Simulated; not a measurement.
# Bi7O12, PBE: a self-consistent calculation at fixed positions

Program: an electronic-structure code (development build), plane waves with its own PAW datasets. The cell is a crystal's, with a point defect. It was generated, and needn't be a real material.

## Input

Lengths are in Å, energies in eV and positions fractional. Keys for the starting density, mixing and convergence are left out.

```yaml
crystal:
  lattice:
    - [10.937926, -0.000168, 2.4e-05]
    - [-8.4e-05, 5.468199, -0.000653]
    - [1.2e-05, -0.000653, 5.469347]
  atoms:
    - { symbol: Bi, position: [0.244872, 0.513009, 0.523903] }
    - { symbol: Bi, position: [0.753127, 0.497782, 0.523544] }
    - { symbol: Bi, position: [0.254407, 0.022905, 0.926349] }
    - { symbol: Bi, position: [0.747896, 0.978066, 0.006131] }
    - { symbol: Bi, position: [0.963315, 0.003082, 0.480597] }
    - { symbol: Bi, position: [0.485768, 0.991547, 0.54094] }
    - { symbol: Bi, position: [0.002102, 0.483612, 0.041003] }
    - { symbol: O, position: [0.124748, 0.769839, 0.727185] }
    - { symbol: O, position: [0.646509, 0.772655, 0.722583] }
    - { symbol: O, position: [0.117805, 0.782899, 0.31205] }
    - { symbol: O, position: [0.593337, 0.728171, 0.228045] }
    - { symbol: O, position: [0.351848, 0.224385, 0.778322] }
    - { symbol: O, position: [0.874155, 0.252829, 0.716511] }
    - { symbol: O, position: [0.098075, 0.25054, 0.736397] }
    - { symbol: O, position: [0.645259, 0.255802, 0.746939] }
    - { symbol: O, position: [0.368646, 0.243158, 0.222667] }
    - { symbol: O, position: [0.89362, 0.290037, 0.251814] }
    - { symbol: O, position: [0.359414, 0.753598, 0.320912] }
    - { symbol: O, position: [0.864978, 0.743919, 0.220224] }
kpoints:
  mp_grid: { grid: [2, 4, 4], shift: [0.0, 0.5, 0.5] }
magnetization:
  spin_polarized: false
scf:
  occupations: { method: fermi_dirac }
  lower_state_search: "off"
hamiltonian:
  pseudopotentials: { kind: paw }
  xc: pbe
basis:
  ecutwfc: 420
```

## Result

- Free energy: -93562.3076 eV per cell, -4924.3320 eV per atom (its zero depends on the PAW datasets)
- Energy extrapolated to zero smearing: -93562.0731 eV per cell
- Valence electrons: 177
- k-points at the start of the run: 16
- Spin: not polarised

Electrons near each atom are the smooth valence density's integral over a sphere (radii in Å: Bi 1.40, O 0.95). The spheres may overlap, only waves up to 11 Å⁻¹ are summed, and the values aren't ionic charges.

| Atom | Electrons |
|---|---|
| Bi 1 | 12.73 |
| Bi 2 | 12.80 |
| Bi 3 | 13.36 |
| Bi 4 | 12.70 |
| Bi 5 | 12.85 |
| Bi 6 | 12.58 |
| Bi 7 | 12.85 |
| O 8 | 5.58 |
| O 9 | 5.60 |
| O 10 | 5.53 |
| O 11 | 5.38 |
| O 12 | 5.90 |
| O 13 | 5.68 |
| O 14 | 5.59 |
| O 15 | 5.56 |
| O 16 | 5.41 |
| O 17 | 5.78 |
| O 18 | 5.53 |
| O 19 | 5.70 |

Long-wave Fourier components of the smooth valence density, as the integral over the cell of the density times exp(-iG·r), in electrons:

| h k l | d, Å | Re | Im |
|---|---|---|---|
| 1 0 0 | 10.938 | 16.4 | 1.50 |
| 0 0 1 | 5.469 | -17.0 | 7.66 |
| 2 0 0 | 5.469 | -14.1 | 7.50 |
| 0 1 0 | 5.468 | 12.8 | -0.04 |
| 1 0 1 | 4.892 | 11.3 | -3.47 |
| 1 0 -1 | 4.892 | 3.36 | 6.54 |
| 1 -1 0 | 4.891 | -11.0 | 2.29 |
| 1 1 0 | 4.891 | -14.5 | -5.43 |
| 0 1 -1 | 3.868 | -11.6 | -13.5 |
| 2 0 1 | 3.867 | 12.7 | -15.0 |
| 2 0 -1 | 3.867 | -27.4 | 8.80 |
| 2 -1 0 | 3.867 | -12.3 | 6.39 |
| 2 1 0 | 3.867 | 27.6 | 3.47 |
| 0 1 1 | 3.866 | 28.3 | 1.53 |

This state isn't known to be the ground state.
